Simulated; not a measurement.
# Ag4Lu, PBE: a self-consistent calculation at fixed positions

Program: an electronic-structure code (development build), plane waves with its own PAW datasets. The cell is strained, with displaced atoms. It was generated, and needn't be a real material.

## Input

Lengths are in Å, energies in eV and positions fractional. Keys for the starting density, mixing and convergence are left out.

```yaml
crystal:
  lattice:
    - [0.049341, 0.022521, 4.139171]
    - [3.311259, -3.292917, 2.091095]
    - [3.383406, 3.414405, -2.011953]
  atoms:
    - { symbol: Ag, position: [0.371645, 0.771675, 0.583805] }
    - { symbol: Ag, position: [0.250882, 0.398891, 0.768995] }
    - { symbol: Ag, position: [0.634744, 0.17018, 0.412176] }
    - { symbol: Ag, position: [0.943191, 0.52807, 0.238497] }
    - { symbol: Lu, position: [0.975352, 0.94618, 0.9386] }
kpoints:
  mp_grid: { grid: [5, 4, 4], shift: [0.0, 0.5, 0.0] }
magnetization:
  spin_polarized: false
scf:
  occupations: { method: fermi_dirac }
  lower_state_search: "off"
hamiltonian:
  pseudopotentials: { kind: paw }
  xc: pbe
basis:
  ecutwfc: 420
```

## Result

- Free energy: -45094.2671 eV per cell, -9018.8534 eV per atom (its zero depends on the PAW datasets)
- Energy extrapolated to zero smearing: -45094.2377 eV per cell
- Valence electrons: 101
- k-points at the start of the run: 40
- Spin: not polarised

Electrons near each atom are the smooth valence density's integral over a sphere (radii in Å: Ag 1.40, Lu 1.40). The spheres may overlap, only waves up to 11 Å⁻¹ are summed, and the values aren't ionic charges.

| Atom | Electrons |
|---|---|
| Ag 1 | 18.28 |
| Ag 2 | 18.27 |
| Ag 3 | 18.21 |
| Ag 4 | 18.21 |
| Lu 5 | 22.95 |

Long-wave Fourier components of the smooth valence density, as its integral over the cell times exp(-iG·r), in electrons:

| h k l | d, Å | Re | Im |
|---|---|---|---|
| 0 0 1 | 4.831 | -4.93 | 7.52 |
| 0 1 0 | 4.660 | 1.06 | 2.10 |
| 1 1 0 | 3.557 | 7.86 | 20.0 |
| 1 0 0 | 3.541 | 12.5 | -5.84 |
| 1 1 -1 | 3.509 | 6.30 | -6.04 |
| 1 0 -1 | 3.483 | 5.96 | 7.33 |
| 0 1 -1 | 3.363 | 11.4 | -3.16 |
| 0 1 1 | 3.345 | 1.50 | 9.79 |
| 1 1 1 | 2.480 | -1.66 | 17.0 |
| 1 0 1 | 2.478 | 48.5 | -3.45 |
| 1 1 -2 | 2.432 | 53.6 | -7.60 |
| 1 2 0 | 2.422 | 49.7 | 14.8 |
| 1 0 -2 | 2.420 | 6.35 | -0.92 |
| 0 0 2 | 2.416 | 0.04 | 11.6 |

This state isn't known to be the ground state.
